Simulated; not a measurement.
# B4Lu2, PBE: a self-consistent calculation at fixed positions

Program: an electronic-structure code (development build), plane waves with its own PAW datasets. The cell is a slab in vacuum. It was generated, and needn't be a real material.

## Input

Lengths are in Å, energies in eV and positions fractional. Keys for the starting density, mixing and convergence are left out.

```yaml
crystal:
  lattice:
    - [3.648264, 0.0, 0.0]
    - [0.001644, 3.261065, 0.0]
    - [0.0, 0.0, 15.068161]
  atoms:
    - { symbol: B, position: [0.481972, 0.259802, 0.033001] }
    - { symbol: B, position: [0.45947, 0.749934, 0.233231] }
    - { symbol: B, position: [0.52069, 0.285898, 0.157119] }
    - { symbol: B, position: [0.500738, 0.798493, 0.357047] }
    - { symbol: Lu, position: [0.994204, 0.785011, 0.096024] }
    - { symbol: Lu, position: [0.030312, 0.299648, 0.292369] }
kpoints:
  mp_grid: { grid: [5, 6, 1], shift: [0.0, 0.5, 0.0] }
magnetization:
  spin_polarized: false
scf:
  occupations: { method: methfessel_paxton, width: 0.1162 }
  lower_state_search: "off"
hamiltonian:
  pseudopotentials: { kind: paw }
  xc: pbe
basis:
  ecutwfc: 420
```

## Result

- Free energy: -30085.7740 eV per cell, -5014.2957 eV per atom (its zero depends on the PAW datasets)
- Energy extrapolated to zero smearing: -30085.7736 eV per cell
- Valence electrons: 62
- k-points at the start of the run: 15
- Spin: not polarised

Electrons near each atom are the smooth valence density's integral over a sphere (radii in Å: B 1.15, Lu 1.40). The spheres may overlap, only waves up to 11 Å⁻¹ are summed, and the values aren't ionic charges.

| Atom | Electrons |
|---|---|
| B 1 | 2.46 |
| B 2 | 2.94 |
| B 3 | 2.90 |
| B 4 | 2.45 |
| Lu 5 | 23.06 |
| Lu 6 | 23.10 |

Long-wave Fourier components of the smooth valence density, as the integral over the cell of the density times exp(-iG·r), in electrons:

| h k l | d, Å | Re | Im |
|---|---|---|---|
| 0 0 1 | 15.068 | 16.7 | -45.7 |
| 0 0 2 | 7.534 | -13.6 | -11.4 |
| 0 0 3 | 5.023 | 11.0 | -6.29 |
| 0 0 4 | 3.767 | -5.04 | -29.7 |
| 1 0 0 | 3.648 | 30.7 | -3.37 |
| 1 0 1 | 3.546 | 5.52 | -22.3 |
| 1 0 -1 | 3.546 | 12.2 | 25.1 |
| 1 0 2 | 3.284 | -5.44 | -3.66 |
| 1 0 -2 | 3.284 | -10.2 | 10.4 |
| 0 1 0 | 3.261 | -1.56 | 0.40 |
| 0 1 1 | 3.187 | -1.32 | 18.8 |
| 0 1 -1 | 3.187 | 9.45 | 12.7 |
| 0 0 5 | 3.014 | -32.2 | -6.00 |
| 0 1 2 | 2.993 | 27.0 | 12.2 |

This state isn't known to be the ground state.
